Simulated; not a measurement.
# Y2Si2O7, a composed functional: a self-consistent calculation at fixed positions

Program: an electronic-structure code (development build), plane waves with its own PAW datasets. The cell is strained, with displaced atoms. It was generated, and needn't be a real material.

## Input

Lengths are in Å, energies in eV and positions fractional. Keys for the starting density, mixing and convergence are left out.

```yaml
crystal:
  lattice:
    - [3.460879, 4.536887, -0.028117]
    - [3.314225, -4.424456, 0.038211]
    - [0.939022, 0.049883, -4.504272]
  atoms:
    - { symbol: "Y", position: [0.335667, 0.714791, 0.980257] }
    - { symbol: "Y", position: [0.703588, 0.317887, 0.993561] }
    - { symbol: Si, position: [0.219007, 0.215094, 0.576832] }
    - { symbol: Si, position: [0.767282, 0.807796, 0.404041] }
    - { symbol: O, position: [0.998264, 0.013065, 0.48986] }
    - { symbol: O, position: [0.396598, 0.399314, 0.278392] }
    - { symbol: O, position: [0.630926, 0.61462, 0.714702] }
    - { symbol: O, position: [0.386993, 0.092053, 0.790354] }
    - { symbol: O, position: [0.949721, 0.62812, 0.178146] }
    - { symbol: O, position: [0.62973, 0.935395, 0.210144] }
    - { symbol: O, position: [0.068856, 0.401865, 0.755853] }
kpoints:
  mp_grid: { grid: [4, 4, 4], shift: [0.0, 0.0, 0.0] }
magnetization:
  spin_polarized: false
scf:
  occupations: { method: fermi_dirac }
  lower_state_search: "off"
hamiltonian:
  pseudopotentials: { kind: paw }
  xc: { exchange: { slater: 0.19, rpw86: 0.81 }, correlation: pbe }
basis:
  ecutwfc: 420
```

## Result

- Free energy: -12973.1792 eV per cell, -1179.3799 eV per atom (its zero depends on the PAW datasets)
- Energy extrapolated to zero smearing: -12973.1792 eV per cell
- Valence electrons: 72
- k-points at the start of the run: 36
- Spin: not polarised

Electrons near each atom are the smooth valence density's integral over a sphere (radii in Å: Y 1.40, Si 1.40, O 0.95). The spheres may overlap, only waves up to 11 Å⁻¹ are summed, and the values aren't ionic charges.

| Atom | Electrons |
|---|---|
| Y 1 | 9.21 |
| Y 2 | 9.27 |
| Si 3 | 6.87 |
| Si 4 | 7.01 |
| O 5 | 6.03 |
| O 6 | 5.88 |
| O 7 | 5.90 |
| O 8 | 5.86 |
| O 9 | 5.73 |
| O 10 | 5.99 |
| O 11 | 5.82 |

Long-wave Fourier components of the smooth valence density, as the integral over the cell of the density times exp(-iG·r), in electrons:

| h k l | d, Å | Re | Im |
|---|---|---|---|
| 1 0 0 | 5.406 | -6.13 | 1.42 |
| 0 1 0 | 5.257 | -5.75 | 0.29 |
| 0 0 1 | 4.505 | 9.27 | 1.16 |
| 1 -1 0 | 4.479 | 0.69 | 0.37 |
| 1 0 1 | 3.801 | -3.09 | 0.89 |
| 0 1 1 | 3.710 | -2.19 | 0.22 |
| 1 1 0 | 3.316 | -2.81 | -0.37 |
| 1 -1 1 | 3.200 | -17.2 | -3.53 |
| 1 0 -1 | 3.198 | -12.6 | 1.18 |
| 0 1 -1 | 3.191 | -11.6 | 3.50 |
| 1 -1 -1 | 3.152 | -19.4 | -0.83 |
| 1 1 1 | 2.973 | 17.1 | -2.32 |
| 2 -1 0 | 2.753 | 2.31 | 0.04 |
| 2 0 0 | 2.703 | 4.39 | 0.58 |

This state isn't known to be the ground state.
